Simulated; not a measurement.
# YbSe, PBE0: a self-consistent calculation at fixed positions

Program: an electronic-structure code (development build), plane waves with its own PAW datasets. The cell is a known structure type with other elements put in, then strained and with its atoms displaced. It was generated, and needn't be a real material.

## Input

Lengths are in Å, energies in eV and positions fractional. Keys for the starting density, mixing and convergence are left out.

```yaml
crystal:
  lattice:
    - [-0.011161, 2.978035, 2.862878]
    - [2.826781, 0.071045, 2.780671]
    - [2.841457, 2.910504, 0.05637]
  atoms:
    - { symbol: Yb, position: [0.040516, 0.978742, 0.967965], spin: 1.0 }
    - { symbol: Se, position: [0.524084, 0.551769, 0.430959] }
kpoints:
  mp_grid: { grid: [3, 3, 3], shift: [0, 0, 0] }
magnetization:
  spin_polarized: true
scf:
  occupations: { method: gaussian, width: 0.0159 }
hamiltonian:
  pseudopotentials: { kind: paw }
  xc: pbe0
basis:
  ecutwfc: 420
```

## Result

The hybrid ran on the mesh above. Its free energy and density were then corrected to a 5×6×6 mesh, by adding the change that a PBE run showed between the two meshes.

- Free energy: -19266.0995 eV per cell, -9633.0498 eV per atom (its zero depends on the PAW datasets)
- Valence electrons: 40
- k-points at the start of the run: 14
- Spin: collinear, with every site's spin moment under 0.01 μB

Electrons near each atom are the smooth valence density's integral over a sphere (radii in Å: Yb 1.40, Se 1.40). The spheres may overlap, only waves up to 11 Å⁻¹ are summed, and the values aren't ionic charges.

| Atom | Electrons |
|---|---|
| Yb 1 | 22.24 |
| Se 2 | 15.29 |

Long-wave Fourier components of the smooth valence density, as its integral over the cell times exp(-iG·r), in electrons:

| h k l | d, Å | Re | Im |
|---|---|---|---|
| 1 0 0 | 3.348 | 5.41 | -2.66 |
| 1 1 1 | 3.330 | 5.79 | 1.92 |
| 0 0 1 | 3.244 | 6.52 | -1.39 |
| 0 1 0 | 3.221 | 6.24 | 5.99 |
| 1 0 1 | 2.906 | 26.6 | 2.13 |
| 0 1 1 | 2.840 | 25.7 | 6.41 |
| 1 1 0 | 2.791 | 25.0 | -6.71 |
| 2 1 1 | 2.064 | 20.1 | -3.70 |
| 1 1 2 | 2.033 | 19.0 | 6.40 |
| 1 -1 0 | 2.029 | 19.1 | -3.26 |
| 1 0 -1 | 2.000 | 17.2 | -9.56 |
| 1 2 1 | 1.981 | 18.8 | -0.23 |
| 0 1 -1 | 1.966 | 17.3 | -6.03 |
| 2 0 1 | 1.767 | 3.21 | -4.04 |

This state isn't known to be the ground state.
